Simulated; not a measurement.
# Ti2Pb2O6, PBE: a self-consistent calculation at fixed positions

Program: an electronic-structure code (development build), plane waves with its own PAW datasets. The cell is strained, with displaced atoms. It was generated, and needn't be a real material. It carries a charge of +1 e.

## Input

Lengths are in Å, energies in eV and positions fractional. Keys for the starting density, mixing and convergence are left out.

```yaml
crystal:
  lattice:
    - [7.778331, 0.032238, 0.149941]
    - [0.016119, 4.055799, 0.064001]
    - [0.079789, 0.068114, 4.103994]
  atoms:
    - { symbol: Ti, position: [0.006926, 0.068558, 0.041078] }
    - { symbol: Ti, position: [0.492848, 0.021191, 0.073198] }
    - { symbol: Pb, position: [0.262602, 0.50954, 0.522177] }
    - { symbol: Pb, position: [0.752436, 0.452247, 0.516266] }
    - { symbol: O, position: [0.010205, 0.975466, 0.589792] }
    - { symbol: O, position: [0.500991, 0.978336, 0.61394] }
    - { symbol: O, position: [0.228116, 0.036886, 0.099472] }
    - { symbol: O, position: [0.772945, 0.00619, 0.099453] }
    - { symbol: O, position: [0.998402, 0.509869, 0.122799] }
    - { symbol: O, position: [0.514501, 0.497466, 0.115308] }
kpoints:
  mp_grid: { grid: [3, 5, 5], shift: [0.0, 0.5, 0.0] }
magnetization:
  spin_polarized: false
scf:
  occupations: { method: fermi_dirac }
  lower_state_search: "off"
hamiltonian:
  pseudopotentials: { kind: paw }
  xc: pbe
total_charge: 1
basis:
  ecutwfc: 420
```

## Result

- Free energy: -32232.9042 eV per cell, -3223.2904 eV per atom (its zero depends on the PAW datasets)
- Energy extrapolated to zero smearing: -32232.8159 eV per cell
- Valence electrons: 87
- k-points at the start of the run: 38
- Spin: not polarised

Electrons near each atom are the smooth valence density's integral over a sphere (radii in Å: Ti 1.40, Pb 1.40, O 0.95). The spheres may overlap, only waves up to 11 Å⁻¹ are summed, and the values aren't ionic charges.

| Atom | Electrons |
|---|---|
| Ti 1 | 12.47 |
| Ti 2 | 11.29 |
| Pb 3 | 11.72 |
| Pb 4 | 11.72 |
| O 5 | 5.56 |
| O 6 | 5.59 |
| O 7 | 5.72 |
| O 8 | 5.62 |
| O 9 | 5.63 |
| O 10 | 5.61 |

Long-wave Fourier components of the smooth valence density, as the integral over the cell of the density times exp(-iG·r), in electrons:

| h k l | d, Å | Re | Im |
|---|---|---|---|
| 1 0 0 | 7.774 | 0.92 | -0.64 |
| 0 0 1 | 4.100 | 5.00 | -10.6 |
| 0 1 0 | 4.054 | 7.99 | -6.69 |
| 2 0 0 | 3.887 | 8.97 | 0.28 |
| 1 0 1 | 3.686 | 2.31 | -0.33 |
| 1 1 0 | 3.605 | 3.30 | -3.12 |
| 1 -1 0 | 3.584 | -0.70 | 1.09 |
| 1 0 -1 | 3.570 | 1.20 | 0.10 |
| 0 1 1 | 2.930 | 17.8 | -4.18 |
| 2 0 1 | 2.877 | 19.3 | -3.67 |
| 0 1 -1 | 2.838 | 21.8 | -3.47 |
| 2 1 0 | 2.816 | 17.8 | -0.63 |
| 2 -1 0 | 2.796 | 18.3 | -1.45 |
| 1 1 1 | 2.772 | -3.71 | -1.49 |

This state isn't known to be the ground state.
